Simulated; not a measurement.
# YTaCs2O6, a composed functional: a self-consistent calculation at fixed positions

Program: an electronic-structure code (development build), plane waves with its own PAW datasets. The cell is a known structure type with other elements put in, then strained and with its atoms displaced. It was generated, and needn't be a real material.

## Input

Lengths are in Å, energies in eV and positions fractional. Keys for the starting density, mixing and convergence are left out.

```yaml
crystal:
  lattice:
    - [0.00433, 4.376574, 4.354455]
    - [4.363326, 0.014841, 4.343944]
    - [4.382191, 4.384927, -0.004023]
  atoms:
    - { symbol: "Y", position: [0.995389, 0.990172, 0.994264] }
    - { symbol: Ta, position: [0.478077, 0.532993, 0.492483] }
    - { symbol: Cs, position: [0.258434, 0.238384, 0.237355] }
    - { symbol: Cs, position: [0.771752, 0.75173, 0.748658] }
    - { symbol: O, position: [0.749297, 0.265655, 0.25621] }
    - { symbol: O, position: [0.255939, 0.729708, 0.260439] }
    - { symbol: O, position: [0.285536, 0.738043, 0.722034] }
    - { symbol: O, position: [0.731943, 0.263486, 0.752246] }
    - { symbol: O, position: [0.259423, 0.278668, 0.734522] }
    - { symbol: O, position: [0.737518, 0.747171, 0.252306] }
kpoints:
  mp_grid: { grid: [4, 4, 4], shift: [0.5, 0.5, 0.0] }
magnetization:
  spin_polarized: false
scf:
  occupations: { method: fermi_dirac }
  lower_state_search: "off"
hamiltonian:
  pseudopotentials: { kind: paw }
  xc: { exchange: r2scan, correlation: pbe }
basis:
  ecutwfc: 500
```

## Result

- Free energy: -28591.8236 eV per cell, -2859.1824 eV per atom (its zero depends on the PAW datasets)
- Energy extrapolated to zero smearing: -28591.6547 eV per cell
- Valence electrons: 78
- k-points at the start of the run: 32
- Spin: not polarised

Electrons near each atom are the smooth valence density's integral over a sphere (radii in Å: Y 1.40, Ta 1.40, Cs 1.40, O 0.95). The spheres may overlap, only waves up to 11 Å⁻¹ are summed, and the values aren't ionic charges.

| Atom | Electrons |
|---|---|
| Y 1 | 8.93 |
| Ta 2 | 11.40 |
| Cs 3 | 6.75 |
| Cs 4 | 6.75 |
| O 5 | 5.55 |
| O 6 | 5.68 |
| O 7 | 5.75 |
| O 8 | 5.58 |
| O 9 | 5.61 |
| O 10 | 5.69 |

Long-wave Fourier components of the smooth valence density, as its integral over the cell times exp(-iG·r), in electrons:

| h k l | d, Å | Re | Im |
|---|---|---|---|
| 0 0 1 | 5.052 | -3.33 | -0.26 |
| 1 1 1 | 5.046 | -5.18 | 1.36 |
| 1 0 0 | 5.040 | -3.93 | -1.04 |
| 0 1 0 | 5.023 | -4.20 | 2.59 |
| 1 0 1 | 4.373 | 16.3 | 2.76 |
| 0 1 1 | 4.370 | 16.4 | -2.71 |
| 1 1 0 | 4.351 | 16.4 | 0.81 |
| 1 1 2 | 3.100 | 9.15 | 1.33 |
| 1 0 -1 | 3.089 | 9.38 | 2.34 |
| 2 1 1 | 3.087 | 8.86 | -0.91 |
| 1 -1 0 | 3.083 | 8.95 | 2.89 |
| 0 1 -1 | 3.082 | 9.04 | -1.80 |
| 1 2 1 | 3.078 | 8.99 | 1.52 |
| 0 1 2 | 2.640 | 1.37 | 1.34 |

This state isn't known to be the ground state.
